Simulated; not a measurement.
# Ag4Ta2Se8Br2, r2SCAN: a self-consistent calculation at fixed positions

Program: an electronic-structure code (development build), plane waves with its own PAW datasets. The cell is a known structure type with other elements put in, at an estimated volume. It was generated, and needn't be a real material.

## Input

Lengths are in Å, energies in eV and positions fractional. Keys for the starting density, mixing and convergence are left out.

```yaml
crystal:
  lattice:
    - [-7.728742, 0.0, 0.0]
    - [0.0, 0.0, 5.670462]
    - [0.0, 9.402777, 2.835231]
  atoms:
    - { symbol: Ag, position: [0.75, 0.80683, 0.21514] }
    - { symbol: Ag, position: [0.25, 0.02197, 0.78486] }
    - { symbol: Ta, position: [0.75, 0.29605, 0.22026] }
    - { symbol: Ta, position: [0.25, 0.51631, 0.77974] }
    - { symbol: Se, position: [0.75, 0.43802, 0.42476] }
    - { symbol: Se, position: [0.25, 0.86278, 0.57524] }
    - { symbol: Br, position: [0.75, 0.83527, 0.63326] }
    - { symbol: Br, position: [0.25, 0.46853, 0.36674] }
    - { symbol: Se, position: [0.75, 0.64392, 0.0073] }
    - { symbol: Se, position: [0.25, 0.65122, 0.9927] }
    - { symbol: Ag, position: [0.0, 0.3881, 0.0] }
    - { symbol: Ag, position: [0.5, 0.3881, 0.0] }
    - { symbol: Se, position: [0.00584, 0.04716, 0.21884] }
    - { symbol: Se, position: [0.99416, 0.266, 0.78116] }
    - { symbol: Se, position: [0.49416, 0.04716, 0.21884] }
    - { symbol: Se, position: [0.50584, 0.266, 0.78116] }
kpoints:
  mp_grid: { grid: [3, 4, 2], shift: [0.5, 0.5, 0.5] }
magnetization:
  spin_polarized: false
scf:
  occupations: { method: fermi_dirac, width: 0.0504 }
  lower_state_search: "off"
hamiltonian:
  pseudopotentials: { kind: paw }
  xc: r2scan
basis:
  ecutwfc: 500
```

## Result

- Free energy: -99717.0787 eV per cell, -6232.3174 eV per atom (its zero depends on the PAW datasets)
- Energy extrapolated to zero smearing: -99717.0098 eV per cell
- Valence electrons: 244
- k-points at the start of the run: 8
- Spin: not polarised

Electrons near each atom are the smooth valence density's integral over a sphere (radii in Å: Ag 1.40, Ta 1.40, Se 1.40, Br 1.40). The spheres may overlap, only waves up to 11 Å⁻¹ are summed, and the values aren't ionic charges.

| Atom | Electrons |
|---|---|
| Ag 1 | 18.46 |
| Ag 2 | 18.46 |
| Ta 3 | 11.51 |
| Ta 4 | 11.51 |
| Se 5 | 15.03 |
| Se 6 | 15.03 |
| Br 7 | 5.93 |
| Br 8 | 5.94 |
| Se 9 | 15.33 |
| Se 10 | 15.33 |
| Ag 11 | 18.48 |
| Ag 12 | 18.48 |
| Se 13 | 15.20 |
| Se 14 | 15.20 |
| Se 15 | 15.20 |
| Se 16 | 15.20 |

Long-wave Fourier components of the smooth valence density, as its integral over the cell times exp(-iG·r), in electrons:

| h k l | d, Å | Re | Im |
|---|---|---|---|
| 0 0 1 | 9.403 | 54.9 | 0.00 |
| 1 0 1 | 5.971 | 57.6 | 0.00 |
| 1 0 -1 | 5.971 | -57.6 | 0.00 |
| 0 1 0 | 5.429 | -15.4 | -21.6 |
| 0 1 1 | 5.429 | -15.4 | -21.6 |
| 0 0 2 | 4.701 | -22.9 | 0.00 |
| 1 1 0 | 4.442 | 4.09 | -18.5 |
| 1 1 1 | 4.442 | -4.09 | 18.5 |
| 1 -1 0 | 4.442 | -4.09 | -18.5 |
| 1 -1 -1 | 4.442 | 4.09 | 18.5 |
| 0 1 2 | 4.205 | -41.5 | -1.58 |
| 0 1 -1 | 4.205 | -41.5 | -1.58 |
| 1 0 2 | 4.017 | 8.66 | 0.00 |
| 1 0 -2 | 4.017 | -8.66 | 0.00 |

This state isn't known to be the ground state.
